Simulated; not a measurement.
# Ag4Sc, PBE: a self-consistent calculation at fixed positions

Program: an electronic-structure code (development build), plane waves with its own PAW datasets. The cell matches entry 2105374 of the Crystallography Open Database, at 0.978 times its volume per atom.

## Input

Lengths are in Å, energies in eV and positions fractional. Keys for the starting density, mixing and convergence are left out.

```yaml
crystal:
  lattice:
    - [0.0, 0.0, 4.038679]
    - [3.262827, -3.262827, 2.019339]
    - [3.262827, 3.262827, -2.019339]
  atoms:
    - { symbol: Ag, position: [0.4, 0.8, 0.6] }
    - { symbol: Ag, position: [0.2, 0.4, 0.8] }
    - { symbol: Ag, position: [0.6, 0.2, 0.4] }
    - { symbol: Ag, position: [0.8, 0.6, 0.2] }
    - { symbol: Sc, position: [0.0, 0.0, 0.0] }
kpoints:
  mp_grid: { grid: [5, 4, 4], shift: [0.5, 0.5, 0.5] }
magnetization:
  spin_polarized: false
scf:
  occupations: { method: fermi_dirac }
  lower_state_search: "off"
hamiltonian:
  pseudopotentials: { kind: paw }
  xc: pbe
basis:
  ecutwfc: 420
```

## Result

- Free energy: -32499.0328 eV per cell, -6499.8066 eV per atom (its zero depends on the PAW datasets)
- Energy extrapolated to zero smearing: -32499.0075 eV per cell
- Valence electrons: 87
- k-points at the start of the run: 40
- Spin: not polarised

Electrons near each atom are the smooth valence density's integral over a sphere (radii in Å: Ag 1.40, Sc 1.40). The spheres may overlap, only waves up to 11 Å⁻¹ are summed, and the values aren't ionic charges.

| Atom | Electrons |
|---|---|
| Ag 1 | 18.19 |
| Ag 2 | 18.18 |
| Ag 3 | 18.19 |
| Ag 4 | 18.18 |
| Sc 5 | 9.57 |

Long-wave Fourier components of the smooth valence density, as its integral over the cell times exp(-iG·r), in electrons:

| h k l | d, Å | Re | Im |
|---|---|---|---|
| 0 1 0 | 4.614 | -7.42 | 0.00 |
| 0 0 1 | 4.614 | -7.42 | 0.00 |
| 1 0 0 | 3.434 | -6.84 | 0.00 |
| 1 1 0 | 3.434 | -6.84 | 0.00 |
| 1 0 -1 | 3.434 | -6.84 | 0.00 |
| 1 1 -1 | 3.434 | -6.84 | 0.00 |
| 0 1 1 | 3.263 | -6.67 | 0.00 |
| 0 1 -1 | 3.263 | -6.67 | 0.00 |
| 1 -1 0 | 2.365 | -5.18 | 0.00 |
| 1 -1 -1 | 2.365 | 45.7 | 0.00 |
| 1 0 1 | 2.365 | 45.7 | 0.00 |
| 1 0 -2 | 2.365 | -5.18 | 0.00 |
| 1 1 1 | 2.365 | -5.18 | 0.00 |
| 1 2 0 | 2.365 | 45.7 | 0.00 |

This state isn't known to be the ground state.
